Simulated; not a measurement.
# O6PtK2, r2SCAN: a self-consistent calculation at fixed positions

Program: an electronic-structure code (development build), plane waves with its own PAW datasets. The cell is a known structure type with other elements put in, then strained and with its atoms displaced. It was generated, and needn't be a real material.

## Input

Lengths are in Å, energies in eV and positions fractional. Keys for the starting density, mixing and convergence are left out.

```yaml
crystal:
  lattice:
    - [5.52511, -0.006608, -0.004679]
    - [-2.768277, 4.837067, 0.008323]
    - [-0.003769, 0.005566, 4.508188]
  atoms:
    - { symbol: O, position: [0.154689, 0.843414, 0.248137] }
    - { symbol: O, position: [0.156573, 0.301833, 0.250049] }
    - { symbol: O, position: [0.707659, 0.855658, 0.25216] }
    - { symbol: O, position: [0.850087, 0.154709, 0.748702] }
    - { symbol: O, position: [0.294835, 0.14032, 0.74605] }
    - { symbol: O, position: [0.851642, 0.699834, 0.73895] }
    - { symbol: Pt, position: [0.992765, 0.994174, 0.987026] }
    - { symbol: K, position: [0.332241, 0.667296, 0.740761] }
    - { symbol: K, position: [0.667467, 0.330323, 0.263916] }
kpoints:
  mp_grid: { grid: [4, 4, 4], shift: [0.5, 0.5, 0.5] }
magnetization:
  spin_polarized: false
scf:
  occupations: { method: gaussian, width: 0.2821 }
  lower_state_search: "off"
hamiltonian:
  pseudopotentials: { kind: paw }
  xc: r2scan
basis:
  ecutwfc: 500
```

## Result

- Free energy: -19020.2712 eV per cell, -2113.3635 eV per atom (its zero depends on the PAW datasets)
- Energy extrapolated to zero smearing: -19020.1348 eV per cell
- Valence electrons: 72
- k-points at the start of the run: 32
- Spin: not polarised

Electrons near each atom are the smooth valence density's integral over a sphere (radii in Å: O 0.95, Pt 1.40, K 1.40). The spheres may overlap, only waves up to 11 Å⁻¹ are summed, and the values aren't ionic charges.

| Atom | Electrons |
|---|---|
| O 1 | 5.54 |
| O 2 | 5.54 |
| O 3 | 5.61 |
| O 4 | 5.62 |
| O 5 | 5.61 |
| O 6 | 5.61 |
| Pt 7 | 18.80 |
| K 8 | 7.88 |
| K 9 | 7.88 |

Long-wave Fourier components of the smooth valence density, as its integral over the cell times exp(-iG·r), in electrons:

| h k l | d, Å | Re | Im |
|---|---|---|---|
| 0 1 0 | 4.834 | 16.6 | 0.59 |
| 1 -1 0 | 4.802 | 15.7 | -0.01 |
| 1 0 0 | 4.792 | 16.7 | 0.37 |
| 0 0 1 | 4.508 | 12.0 | 1.07 |
| 0 1 1 | 3.301 | 8.24 | 1.40 |
| 0 1 -1 | 3.293 | 14.9 | -0.67 |
| 1 -1 -1 | 3.291 | 14.3 | -0.39 |
| 1 0 -1 | 3.284 | 8.31 | -1.06 |
| 1 0 1 | 3.283 | 14.5 | 1.24 |
| 1 -1 1 | 3.282 | 8.32 | 1.29 |
| 1 -2 0 | 2.787 | 11.3 | -0.33 |
| 1 1 0 | 2.781 | 11.7 | 1.02 |
| 2 -1 0 | 2.763 | 11.3 | 0.61 |
| 0 2 0 | 2.417 | -6.22 | 0.54 |

This state isn't known to be the ground state.
